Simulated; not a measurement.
# Sb2Te4Sn, r2SCAN: a self-consistent calculation at fixed positions

Program: an electronic-structure code (development build), plane waves with its own PAW datasets. The cell is strained, with displaced atoms. It was generated, and needn't be a real material.

## Input

Lengths are in Å, energies in eV and positions fractional. Keys for the starting density, mixing and convergence are left out.

```yaml
crystal:
  lattice:
    - [4.220246, -0.063128, -0.053562]
    - [-2.164793, 3.772474, -0.023155]
    - [-2.301089, 1.092574, 13.846793]
  atoms:
    - { symbol: Sb, position: [0.42866, 0.575164, 0.294381] }
    - { symbol: Sb, position: [0.579171, 0.4296, 0.703589] }
    - { symbol: Te, position: [0.13951, 0.865135, 0.436746] }
    - { symbol: Te, position: [0.850723, 0.149435, 0.560668] }
    - { symbol: Sn, position: [0.992971, 0.00056, 0.999087] }
    - { symbol: Te, position: [0.293425, 0.728187, 0.85068] }
    - { symbol: Te, position: [0.708911, 0.287304, 0.144403] }
kpoints:
  mp_grid: { grid: [5, 5, 2], shift: [0.0, 0.5, 0.5] }
magnetization:
  spin_polarized: false
scf:
  occupations: { method: fermi_dirac, width: 0.0309 }
  lower_state_search: "off"
hamiltonian:
  pseudopotentials: { kind: paw }
  xc: r2scan
basis:
  ecutwfc: 500
```

## Result

- Free energy: -47016.0402 eV per cell, -6716.5772 eV per atom (its zero depends on the PAW datasets)
- Energy extrapolated to zero smearing: -47016.0368 eV per cell
- Valence electrons: 108
- k-points at the start of the run: 25
- Spin: not polarised

Electrons near each atom are the smooth valence density's integral over a sphere (radii in Å: Sb 1.40, Te 1.40, Sn 1.40). The spheres may overlap, only waves up to 11 Å⁻¹ are summed, and the values aren't ionic charges.

| Atom | Electrons |
|---|---|
| Sb 1 | 12.88 |
| Sb 2 | 12.88 |
| Te 3 | 14.07 |
| Te 4 | 14.07 |
| Sn 5 | 12.03 |
| Te 6 | 14.05 |
| Te 7 | 14.05 |

Long-wave Fourier components of the smooth valence density, as the integral over the cell of the density times exp(-iG·r), in electrons:

| h k l | d, Å | Re | Im |
|---|---|---|---|
| 0 0 1 | 13.829 | -4.59 | 0.08 |
| 0 0 2 | 6.915 | 2.47 | -0.06 |
| 0 0 3 | 4.610 | -4.70 | -0.79 |
| 0 1 0 | 3.733 | 0.76 | -0.19 |
| 1 -1 -1 | 3.710 | -1.36 | 1.44 |
| 0 1 1 | 3.662 | -2.54 | 0.78 |
| 1 -1 0 | 3.658 | -3.00 | -0.85 |
| 1 0 0 | 3.602 | -1.05 | 1.29 |
| 1 0 -1 | 3.595 | -2.71 | 0.25 |
| 0 1 -1 | 3.548 | 1.49 | 0.07 |
| 1 -1 -2 | 3.513 | 3.93 | -0.57 |
| 0 0 4 | 3.457 | -0.57 | -0.69 |
| 1 0 1 | 3.387 | -0.01 | -0.09 |
| 1 -1 1 | 3.384 | -1.20 | -0.89 |

This state isn't known to be the ground state.
